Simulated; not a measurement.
# NbC3H9N3, r2SCAN: a self-consistent calculation at fixed positions

Program: an electronic-structure code (development build), plane waves with its own PAW datasets. The system is an isolated atom, molecule or cluster in a periodic box.

## Input

Lengths are in Å, energies in eV and positions fractional. Keys for the starting density, mixing and convergence are left out.

```yaml
crystal:
  lattice:
    - [13.933699, 0.0, 0.0]
    - [0.0, 14.233911, 0.0]
    - [0.0, 0.0, 13.60172]
  atoms:
    - { symbol: Nb, position: [0.532854969, 0.513026438, 0.514440018] }
    - { symbol: C, position: [0.453525127, 0.402214544, 0.426272854] }
    - { symbol: H, position: [0.468899322, 0.41107904, 0.348827143] }
    - { symbol: H, position: [0.475716115, 0.333334175, 0.452611456] }
    - { symbol: H, position: [0.376120869, 0.411084478, 0.438576501] }
    - { symbol: C, position: [0.40629756, 0.610821623, 0.496575903] }
    - { symbol: H, position: [0.416388037, 0.6525064, 0.430711702] }
    - { symbol: H, position: [0.340516107, 0.568949201, 0.49004212] }
    - { symbol: H, position: [0.403850845, 0.657696312, 0.560950114] }
    - { symbol: C, position: [0.611286542, 0.622587816, 0.597940537] }
    - { symbol: H, position: [0.653711729, 0.666665825, 0.549093534] }
    - { symbol: H, position: [0.560555949, 0.666525998, 0.638469899] }
    - { symbol: H, position: [0.659483893, 0.587816148, 0.651172857] }
    - { symbol: "N", position: [0.647147553, 0.422878185, 0.528372692] }
    - { symbol: "N", position: [0.589139797, 0.561550951, 0.387201654] }
    - { symbol: "N", position: [0.47528178, 0.461755758, 0.638222251] }
kpoints:
  mp_grid: { grid: [1, 1, 1], shift: [0.0, 0.0, 0.0] }
magnetization:
  spin_polarized: false
scf:
  occupations: { method: fermi_dirac }
  lower_state_search: "off"
hamiltonian:
  pseudopotentials: { kind: paw }
  xc: r2scan
basis:
  ecutwfc: 500
```

## Result

- Free energy: -6602.6701 eV per cell, -412.6669 eV per atom (its zero depends on the PAW datasets)
- Energy extrapolated to zero smearing: -6602.5557 eV per cell
- Valence electrons: 49
- k-points at the start of the run: 1
- Spin: not polarised

Electrons near each atom are the smooth valence density's integral over a sphere (radii in Å: Nb 1.40, C 1.06, H 0.66, N 1.02). The spheres may overlap, only waves up to 11 Å⁻¹ are summed, and the values aren't ionic charges.

| Atom | Electrons |
|---|---|
| Nb 1 | 11.75 |
| C 2 | 4.32 |
| H 3 | 0.88 |
| H 4 | 0.87 |
| H 5 | 0.86 |
| C 6 | 4.34 |
| H 7 | 0.87 |
| H 8 | 0.86 |
| H 9 | 0.85 |
| C 10 | 4.34 |
| H 11 | 0.87 |
| H 12 | 0.86 |
| H 13 | 0.85 |
| N 14 | 4.31 |
| N 15 | 4.35 |
| N 16 | 4.37 |

Long-wave Fourier components of the smooth valence density, as its integral over the cell times exp(-iG·r), in electrons:

| h k l | d, Å | Re | Im |
|---|---|---|---|
| 0 1 0 | 14.234 | -41.1 | 4.61 |
| 1 0 0 | 13.934 | -40.9 | 6.82 |
| 0 0 1 | 13.602 | -41.9 | 3.29 |
| 1 1 0 | 9.957 | 33.4 | -9.33 |
| 1 -1 0 | 9.957 | 36.0 | -2.74 |
| 0 1 1 | 9.834 | 33.2 | -6.52 |
| 0 1 -1 | 9.834 | 37.3 | -1.22 |
| 1 0 1 | 9.733 | 32.7 | -8.04 |
| 1 0 -1 | 9.733 | 37.1 | -3.12 |
| 1 1 1 | 8.034 | -26.4 | 9.60 |
| 1 1 -1 | 8.034 | -32.1 | 6.29 |
| 1 -1 1 | 8.034 | -30.2 | 4.75 |
| 1 -1 -1 | 8.034 | -29.6 | -0.38 |
| 0 2 0 | 7.117 | 23.1 | -5.17 |

This state isn't known to be the ground state.
